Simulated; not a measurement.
# La3K3Tl3, PBE: a self-consistent calculation at fixed positions

Program: an electronic-structure code (development build), plane waves with its own PAW datasets. The cell is a known structure type with other elements put in, then strained and with its atoms displaced. It was generated, and needn't be a real material.

## Input

Lengths are in Å, energies in eV and positions fractional. Keys for the starting density, mixing and convergence are left out.

```yaml
crystal:
  lattice:
    - [8.507483, -0.002614, -0.005222]
    - [-4.256006, 7.340465, 0.011718]
    - [-0.003194, 0.006432, 5.206523]
  atoms:
    - { symbol: La, position: [0.410624, 0.008774, 0.021052] }
    - { symbol: La, position: [0.597958, 0.56373, 0.009905] }
    - { symbol: La, position: [0.037669, 0.431152, 0.968767] }
    - { symbol: K, position: [0.747877, 0.021607, 0.530099] }
    - { symbol: K, position: [0.218847, 0.295232, 0.473543] }
    - { symbol: K, position: [0.979714, 0.743202, 0.578278] }
    - { symbol: Tl, position: [0.963315, 0.985132, 0.011378] }
    - { symbol: Tl, position: [0.64582, 0.333883, 0.498745] }
    - { symbol: Tl, position: [0.342638, 0.68831, 0.453945] }
kpoints:
  mp_grid: { grid: [3, 3, 4], shift: [0.5, 0.5, 0.5] }
magnetization:
  spin_polarized: false
scf:
  occupations: { method: fermi_dirac }
  lower_state_search: "off"
hamiltonian:
  pseudopotentials: { kind: paw }
  xc: pbe
basis:
  ecutwfc: 420
```

## Result

- Free energy: -57694.6325 eV per cell, -6410.5147 eV per atom (its zero depends on the PAW datasets)
- Energy extrapolated to zero smearing: -57694.4659 eV per cell
- Valence electrons: 99
- k-points at the start of the run: 18
- Spin: not polarised

Electrons near each atom are the smooth valence density's integral over a sphere (radii in Å: La 1.40, K 1.40, Tl 1.40). The spheres may overlap, only waves up to 11 Å⁻¹ are summed, and the values aren't ionic charges.

| Atom | Electrons |
|---|---|
| La 1 | 8.11 |
| La 2 | 8.14 |
| La 3 | 8.15 |
| K 4 | 7.93 |
| K 5 | 7.94 |
| K 6 | 7.92 |
| Tl 7 | 11.36 |
| Tl 8 | 11.35 |
| Tl 9 | 11.37 |

Long-wave Fourier components of the smooth valence density, as its integral over the cell times exp(-iG·r), in electrons:

| h k l | d, Å | Re | Im |
|---|---|---|---|
| 1 -1 0 | 7.362 | 1.41 | 2.47 |
| 1 0 0 | 7.359 | 0.87 | 1.63 |
| 0 1 0 | 7.339 | -0.90 | 0.28 |
| 0 0 1 | 5.207 | -8.04 | -0.32 |
| 1 -1 -1 | 4.256 | 5.77 | -1.42 |
| 2 -1 0 | 4.254 | 20.5 | 8.93 |
| 0 1 1 | 4.251 | 7.23 | 1.59 |
| 1 0 1 | 4.251 | 4.02 | 6.11 |
| 1 0 -1 | 4.250 | 13.1 | -5.56 |
| 1 -1 1 | 4.246 | 12.2 | -2.68 |
| 1 -2 0 | 4.242 | 6.92 | 3.60 |
| 0 1 -1 | 4.242 | 8.77 | 1.25 |
| 1 1 0 | 4.240 | 12.3 | 6.07 |
| 2 -2 0 | 3.681 | -1.22 | 0.05 |

This state isn't known to be the ground state.
